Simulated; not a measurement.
# GeSrP2O8, PBE: a self-consistent calculation at fixed positions

Program: an electronic-structure code (development build), plane waves with its own PAW datasets. The cell matches entry 1563127 of the Crystallography Open Database, at 1.024 times its volume per atom.

## Input

Lengths are in Å, energies in eV and positions fractional. Keys for the starting density, mixing and convergence are left out.

```yaml
crystal:
  lattice:
    - [3.966683, 2.556783, 0.0]
    - [3.966683, -2.556783, 0.0]
    - [0.525601, 0.0, -7.397653]
  atoms:
    - { symbol: Ge, position: [0.0, 0.0, 0.0] }
    - { symbol: Sr, position: [0.0, 0.0, 0.5] }
    - { symbol: P, position: [0.3665, 0.3665, 0.794] }
    - { symbol: P, position: [0.6335, 0.6335, 0.206] }
    - { symbol: O, position: [0.232, 0.232, 0.9533] }
    - { symbol: O, position: [0.768, 0.768, 0.0467] }
    - { symbol: O, position: [0.3095, 0.3095, 0.6023] }
    - { symbol: O, position: [0.6905, 0.6905, 0.3977] }
    - { symbol: O, position: [0.7283, 0.2341, 0.8132] }
    - { symbol: O, position: [0.7659, 0.2717, 0.1868] }
    - { symbol: O, position: [0.2717, 0.7659, 0.1868] }
    - { symbol: O, position: [0.2341, 0.7283, 0.8132] }
kpoints:
  mp_grid: { grid: [4, 4, 3], shift: [0.0, 0.0, 0.5] }
magnetization:
  spin_polarized: false
scf:
  occupations: { method: fermi_dirac }
  lower_state_search: "off"
hamiltonian:
  pseudopotentials: { kind: paw }
  xc: pbe
basis:
  ecutwfc: 420
```

## Result

- Free energy: -13897.9823 eV per cell, -1158.1652 eV per atom (its zero depends on the PAW datasets)
- Energy extrapolated to zero smearing: -13897.9823 eV per cell
- Valence electrons: 82
- k-points at the start of the run: 17
- Spin: not polarised

Electrons near each atom are the smooth valence density's integral over a sphere (radii in Å: Ge 1.40, Sr 1.40, P 1.39, O 0.95). The spheres may overlap, only waves up to 11 Å⁻¹ are summed, and the values aren't ionic charges.

| Atom | Electrons |
|---|---|
| Ge 1 | 14.38 |
| Sr 2 | 7.96 |
| P 3 | 9.57 |
| P 4 | 9.57 |
| O 5 | 5.96 |
| O 6 | 5.96 |
| O 7 | 5.87 |
| O 8 | 5.87 |
| O 9 | 5.93 |
| O 10 | 5.93 |
| O 11 | 5.93 |
| O 12 | 5.93 |

Long-wave Fourier components of the smooth valence density, as the integral over the cell of the density times exp(-iG·r), in electrons:

| h k l | d, Å | Re | Im |
|---|---|---|---|
| 0 0 1 | 7.398 | 17.2 | 0.00 |
| 0 1 0 | 4.295 | 10.8 | 0.00 |
| 1 0 0 | 4.295 | 10.8 | 0.00 |
| 1 1 0 | 3.957 | 18.5 | 0.00 |
| 0 1 1 | 3.778 | 19.7 | 0.00 |
| 1 0 1 | 3.778 | 19.7 | 0.00 |
| 0 0 2 | 3.699 | 9.50 | 0.00 |
| 0 1 -1 | 3.654 | -3.83 | 0.00 |
| 1 0 -1 | 3.654 | -3.83 | 0.00 |
| 1 1 1 | 3.597 | -3.09 | 0.00 |
| 1 1 -1 | 3.390 | 19.6 | 0.00 |
| 0 1 2 | 2.858 | 13.2 | 0.00 |
| 1 0 2 | 2.858 | 13.2 | 0.00 |
| 1 1 2 | 2.803 | -4.44 | 0.00 |

This state isn't known to be the ground state.
